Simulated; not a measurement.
# S4GaInCd, r2SCAN: a self-consistent calculation at fixed positions

Program: an electronic-structure code (development build), plane waves with its own PAW datasets. The cell is strained, with displaced atoms. It was generated, and needn't be a real material.

## Input

Lengths are in Å, energies in eV and positions fractional. Keys for the starting density, mixing and convergence are left out.

```yaml
crystal:
  lattice:
    - [3.985752, 0.001055, 0.000607]
    - [-1.991962, 3.452514, 0.000198]
    - [0.001972, 0.001881, 12.949794]
  atoms:
    - { symbol: S, position: [0.995095, 0.976083, 0.344017] }
    - { symbol: S, position: [0.311192, 0.641808, 0.090303] }
    - { symbol: Ga, position: [0.307966, 0.656688, 0.28353] }
    - { symbol: In, position: [0.352057, 0.690962, 0.811397] }
    - { symbol: Cd, position: [0.943877, 0.975466, 0.549048] }
    - { symbol: S, position: [0.736901, 0.346659, 0.931051] }
    - { symbol: S, position: [0.322173, 0.627048, 0.596522] }
kpoints:
  mp_grid: { grid: [5, 5, 2], shift: [0.0, 0.0, 0.0] }
magnetization:
  spin_polarized: false
scf:
  occupations: { method: fermi_dirac }
  lower_state_search: "off"
hamiltonian:
  pseudopotentials: { kind: paw }
  xc: r2scan
basis:
  ecutwfc: 500
```

## Result

- Free energy: -21294.6755 eV per cell, -3042.0965 eV per atom (its zero depends on the PAW datasets)
- Energy extrapolated to zero smearing: -21294.6210 eV per cell
- Valence electrons: 70
- k-points at the start of the run: 26
- Spin: not polarised

Electrons near each atom are the smooth valence density's integral over a sphere (radii in Å: S 1.32, Ga 1.40, In 1.40, Cd 1.40). The spheres may overlap, only waves up to 11 Å⁻¹ are summed, and the values aren't ionic charges.

| Atom | Electrons |
|---|---|
| S 1 | 5.36 |
| S 2 | 4.97 |
| Ga 3 | 11.85 |
| In 4 | 11.25 |
| Cd 5 | 18.97 |
| S 6 | 5.03 |
| S 7 | 5.56 |

Long-wave Fourier components of the smooth valence density, as the integral over the cell of the density times exp(-iG·r), in electrons:

| h k l | d, Å | Re | Im |
|---|---|---|---|
| 0 0 1 | 12.950 | -14.2 | 2.92 |
| 0 0 2 | 6.475 | 1.34 | 1.19 |
| 0 0 3 | 4.317 | -7.04 | 20.4 |
| 0 1 0 | 3.453 | 3.22 | 20.8 |
| 1 0 0 | 3.453 | 5.61 | -13.3 |
| 1 -1 0 | 3.451 | 2.47 | 21.3 |
| 0 1 1 | 3.337 | -15.1 | -0.18 |
| 1 0 1 | 3.337 | -21.0 | -2.68 |
| 0 1 -1 | 3.336 | -18.0 | -6.46 |
| 1 0 -1 | 3.336 | -10.4 | -2.61 |
| 1 -1 1 | 3.335 | -17.5 | -1.25 |
| 1 -1 -1 | 3.335 | -18.5 | -5.69 |
| 0 0 4 | 3.237 | 4.11 | -31.7 |
| 1 0 2 | 3.047 | 18.4 | 8.24 |

This state isn't known to be the ground state.
